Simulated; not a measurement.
# Cs4As6, PBE: a self-consistent calculation at fixed positions

Program: an electronic-structure code (development build), plane waves with its own PAW datasets. The cell is a known structure type with other elements put in, at an estimated volume. It was generated, and needn't be a real material.

## Input

Lengths are in Å, energies in eV and positions fractional. Keys for the starting density, mixing and convergence are left out.

```yaml
crystal:
  lattice:
    - [-5.008659, 0.0, 4.680844]
    - [5.008659, 0.0, 4.680844]
    - [0.0, 7.600007, 4.680844]
  atoms:
    - { symbol: Cs, position: [0.718, 0.282, 0.0] }
    - { symbol: Cs, position: [0.282, 0.718, 0.0] }
    - { symbol: Cs, position: [0.75, 0.25, 0.5] }
    - { symbol: Cs, position: [0.25, 0.75, 0.5] }
    - { symbol: As, position: [0.1333, 0.1333, 0.147] }
    - { symbol: As, position: [0.2803, 0.2803, 0.853] }
    - { symbol: As, position: [0.8667, 0.8667, 0.853] }
    - { symbol: As, position: [0.7197, 0.7197, 0.147] }
    - { symbol: As, position: [0.8519, 0.8519, 0.2962] }
    - { symbol: As, position: [0.1481, 0.1481, 0.7038] }
kpoints:
  mp_grid: { grid: [3, 3, 3], shift: [0.5, 0.5, 0.0] }
magnetization:
  spin_polarized: false
scf:
  occupations: { method: fermi_dirac }
  lower_state_search: "off"
hamiltonian:
  pseudopotentials: { kind: paw }
  xc: pbe
basis:
  ecutwfc: 420
```

## Result

- Free energy: -51823.1906 eV per cell, -5182.3191 eV per atom (its zero depends on the PAW datasets)
- Energy extrapolated to zero smearing: -51823.1871 eV per cell
- Valence electrons: 126
- k-points at the start of the run: 8
- Spin: not polarised

Electrons near each atom are the smooth valence density's integral over a sphere (radii in Å: Cs 1.40, As 1.40). The spheres may overlap, only waves up to 11 Å⁻¹ are summed, and the values aren't ionic charges.

| Atom | Electrons |
|---|---|
| Cs 1 | 6.72 |
| Cs 2 | 6.72 |
| Cs 3 | 6.70 |
| Cs 4 | 6.70 |
| As 5 | 14.36 |
| As 6 | 14.36 |
| As 7 | 14.36 |
| As 8 | 14.36 |
| As 9 | 14.34 |
| As 10 | 14.34 |

Long-wave Fourier components of the smooth valence density, as its integral over the cell times exp(-iG·r), in electrons:

| h k l | d, Å | Re | Im |
|---|---|---|---|
| 0 0 1 | 7.600 | 25.9 | 0.00 |
| 0 1 0 | 6.237 | 26.5 | 0.00 |
| 0 1 1 | 6.237 | 26.5 | 0.00 |
| 1 0 0 | 6.237 | 26.5 | 0.00 |
| 1 0 1 | 6.237 | 26.5 | 0.00 |
| 1 -1 0 | 5.009 | 54.4 | 0.00 |
| 1 1 1 | 4.681 | -18.1 | 0.00 |
| 1 -1 -1 | 4.182 | 22.7 | 0.00 |
| 1 -1 1 | 4.182 | 22.7 | 0.00 |
| 0 1 2 | 4.071 | -22.0 | 0.00 |
| 0 1 -1 | 4.071 | -22.0 | 0.00 |
| 1 0 2 | 4.071 | -22.0 | 0.00 |
| 1 0 -1 | 4.071 | -22.0 | 0.00 |
| 1 1 0 | 3.986 | -12.7 | 0.00 |

This state isn't known to be the ground state.
